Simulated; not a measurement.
# Sr2Ni2O3, PBE +U: a self-consistent calculation at fixed positions

Program: an electronic-structure code (development build), plane waves with its own PAW datasets. The cell is a crystal's, with a point defect. It was generated, and needn't be a real material.

## Input

Lengths are in Å, energies in eV and positions fractional. Keys for the starting density, mixing and convergence are left out.

```yaml
crystal:
  lattice:
    - [3.566831, 0.008296, 0.007723]
    - [1.764462, -8.187924, -0.018267]
    - [-0.008443, -0.010589, -3.92877]
  atoms:
    - { symbol: Sr, position: [0.317674, 0.344168, 0.749637] }
    - { symbol: Sr, position: [0.644698, 0.65788, 0.26418] }
    - { symbol: Ni, position: [0.091441, 0.877817, 0.732944], spin: 2.0 }
    - { symbol: Ni, position: [0.899098, 0.097434, 0.203257], spin: 2.0 }
    - { symbol: O, position: [0.963855, 0.10212, 0.752044] }
    - { symbol: O, position: [0.091748, 0.894599, 0.212702] }
    - { symbol: O, position: [0.797831, 0.343533, 0.276617] }
kpoints:
  mp_grid: { grid: [5, 3, 5], shift: [0.5, 0.0, 0.0] }
magnetization:
  spin_polarized: true
scf:
  occupations: { method: gaussian, width: 0.268 }
hamiltonian:
  pseudopotentials: { kind: paw }
  xc: pbe
  hubbard:
    projectors: all-electron-ortho-atomic
    sites: [{ species: Ni, l: d, u_eff: 6.12 }]
basis:
  ecutwfc: 420
```

## Result

- Free energy: -20467.0564 eV per cell, -2923.8652 eV per atom (its zero depends on the PAW datasets)
- Energy extrapolated to zero smearing: -20467.0338 eV per cell
- Valence electrons: 74
- k-points at the start of the run: 38
- Spin: collinear
- Total spin moment of the cell: about 0.5 μB

Electrons near each atom are the smooth valence density's integral over a sphere (radii in Å: Sr 1.40, Ni 1.38, O 0.95). The spheres may overlap, only waves up to 11 Å⁻¹ are summed, and the values aren't ionic charges. The spin moments are the program's own, from other spheres that don't overlap.

| Atom | Electrons | Spin moment, μB |
|---|---|---|
| Sr 1 | 8.08 | -0.01 |
| Sr 2 | 8.10 | -0.02 |
| Ni 3 | 18.08 | 0.71 |
| Ni 4 | 18.58 | 0.02 |
| O 5 | 5.73 | 0.02 |
| O 6 | 5.78 | -0.07 |
| O 7 | 5.61 | 0.01 |

Long-wave Fourier components of the smooth valence density, as its integral over the cell times exp(-iG·r), in electrons:

| h k l | d, Å | Re | Im |
|---|---|---|---|
| 0 1 0 | 8.192 | 22.9 | -2.62 |
| 0 2 0 | 4.096 | 1.37 | 6.03 |
| 0 0 1 | 3.929 | 2.57 | -4.11 |
| 0 1 1 | 3.550 | -3.09 | -0.62 |
| 0 1 -1 | 3.535 | 11.1 | -4.47 |
| 1 0 0 | 3.489 | 28.3 | 3.14 |
| 1 1 0 | 3.482 | 36.3 | -2.84 |
| 1 -1 0 | 2.993 | 16.4 | -1.41 |
| 1 2 0 | 2.980 | 28.8 | 3.32 |
| 0 2 1 | 2.843 | -18.7 | -6.43 |
| 0 2 -1 | 2.828 | 22.6 | -2.45 |
| 0 3 0 | 2.731 | -2.96 | -4.05 |
| 1 0 -1 | 2.615 | -18.8 | 0.34 |
| 1 1 -1 | 2.610 | 13.3 | 3.92 |

This state isn't known to be the ground state.
